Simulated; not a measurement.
# FeO4, PBE: a self-consistent calculation at fixed positions

Program: an electronic-structure code (development build), plane waves with its own PAW datasets. The system is an isolated atom, molecule or cluster in a periodic box.

## Input

Lengths are in Å, energies in eV and positions fractional. Keys for the starting density, mixing and convergence are left out.

```yaml
crystal:
  lattice:
    - [11.715721, 0.0, 0.0]
    - [0.0, 11.627275, 0.0]
    - [0.0, 0.0, 11.88811]
  atoms:
    - { symbol: Fe, position: [0.499069324, 0.474738149, 0.489730864] }
    - { symbol: O, position: [0.618028229, 0.384877339, 0.424469589] }
    - { symbol: O, position: [0.381971771, 0.488949053, 0.376432814] }
    - { symbol: O, position: [0.543279191, 0.615122661, 0.530495481] }
    - { symbol: O, position: [0.436603613, 0.391579087, 0.623567186] }
kpoints:
  mp_grid: { grid: [1, 1, 1], shift: [0.0, 0.0, 0.0] }
magnetization:
  spin_polarized: false
scf:
  occupations: { method: fermi_dirac }
  lower_state_search: "off"
hamiltonian:
  pseudopotentials: { kind: paw }
  xc: pbe
basis:
  ecutwfc: 420
```

## Result

- Free energy: -6737.3158 eV per cell, -1347.4632 eV per atom (its zero depends on the PAW datasets)
- Energy extrapolated to zero smearing: -6737.2608 eV per cell
- Valence electrons: 40
- k-points at the start of the run: 1
- Spin: not polarised

Electrons near each atom are the smooth valence density's integral over a sphere (radii in Å: Fe 1.40, O 0.95). The spheres may overlap, only waves up to 11 Å⁻¹ are summed, and the values aren't ionic charges.

| Atom | Electrons |
|---|---|
| Fe 1 | 16.06 |
| O 2 | 5.24 |
| O 3 | 5.23 |
| O 4 | 5.32 |
| O 5 | 5.21 |

Long-wave Fourier components of the smooth valence density, as its integral over the cell times exp(-iG·r), in electrons:

| h k l | d, Å | Re | Im |
|---|---|---|---|
| 0 0 1 | 11.888 | -34.8 | -2.57 |
| 1 0 0 | 11.716 | -35.2 | -0.81 |
| 0 1 0 | 11.627 | -34.4 | -6.57 |
| 1 0 1 | 8.345 | 31.2 | 0.57 |
| 1 0 -1 | 8.345 | 30.6 | -1.62 |
| 0 1 1 | 8.312 | 29.7 | 7.89 |
| 0 1 -1 | 8.312 | 30.4 | 1.88 |
| 1 1 0 | 8.253 | 30.3 | 6.79 |
| 1 -1 0 | 8.253 | 30.5 | -3.50 |
| 1 1 1 | 6.779 | -26.6 | -7.89 |
| 1 1 -1 | 6.779 | -27.3 | -0.32 |
| 1 -1 1 | 6.779 | -26.4 | 3.88 |
| 1 -1 -1 | 6.779 | -27.2 | 2.90 |
| 0 0 2 | 5.944 | 22.5 | 4.26 |

This state isn't known to be the ground state.
